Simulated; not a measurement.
# Gd2S4, PBE: a self-consistent calculation at fixed positions

Program: an electronic-structure code (development build), plane waves with its own PAW datasets. The cell matches entry 4343635 of the Crystallography Open Database, at 0.981 times its volume per atom.

## Input

Lengths are in Å, energies in eV and positions fractional. Keys for the starting density, mixing and convergence are left out.

```yaml
crystal:
  lattice:
    - [0.0, 3.915327, 3.915327]
    - [3.915327, 0.0, 3.915327]
    - [3.915327, 3.915327, 0.0]
  atoms:
    - { symbol: Gd, position: [0.0, 0.0, 0.0] }
    - { symbol: Gd, position: [0.25, 0.25, 0.25] }
    - { symbol: S, position: [0.625, 0.625, 0.625] }
    - { symbol: S, position: [0.125, 0.625, 0.625] }
    - { symbol: S, position: [0.625, 0.625, 0.125] }
    - { symbol: S, position: [0.625, 0.125, 0.625] }
kpoints:
  mp_grid: { grid: [4, 4, 4], shift: [0.0, 0.0, 0.0] }
magnetization:
  spin_polarized: false
scf:
  occupations: { method: fermi_dirac }
  lower_state_search: "off"
hamiltonian:
  pseudopotentials: { kind: paw }
  xc: pbe
basis:
  ecutwfc: 420
```

## Result

- Free energy: -22261.2553 eV per cell, -3710.2092 eV per atom (its zero depends on the PAW datasets)
- Energy extrapolated to zero smearing: -22260.4336 eV per cell
- Valence electrons: 60
- k-points at the start of the run: 8
- Spin: not polarised

Electrons near each atom are the smooth valence density's integral over a sphere (radii in Å: Gd 1.40, S 1.32). The spheres may overlap, only waves up to 11 Å⁻¹ are summed, and the values aren't ionic charges.

| Atom | Electrons |
|---|---|
| Gd 1 | 15.84 |
| Gd 2 | 15.84 |
| S 3 | 5.18 |
| S 4 | 5.18 |
| S 5 | 5.18 |
| S 6 | 5.18 |

Long-wave Fourier components of the smooth valence density, as its integral over the cell times exp(-iG·r), in electrons:

| h k l | d, Å | Re | Im |
|---|---|---|---|
| 0 0 1 | 4.521 | 7.78 | -7.78 |
| 0 1 0 | 4.521 | 7.78 | -7.78 |
| 1 0 0 | 4.521 | 7.78 | -7.78 |
| 1 1 1 | 4.521 | 7.78 | 7.78 |
| 0 1 -1 | 2.769 | 19.5 | 0.00 |
| 1 0 -1 | 2.769 | 19.5 | 0.00 |
| 1 1 2 | 2.769 | 19.5 | 0.00 |
| 1 2 1 | 2.769 | 19.5 | 0.00 |
| 1 -1 0 | 2.769 | 19.5 | 0.00 |
| 2 1 1 | 2.769 | 19.5 | 0.00 |
| 0 1 2 | 2.361 | 10.6 | 10.6 |
| 0 2 1 | 2.361 | 10.6 | 10.6 |
| 1 0 2 | 2.361 | 10.6 | 10.6 |
| 1 1 -1 | 2.361 | 10.6 | -10.6 |

This state isn't known to be the ground state.
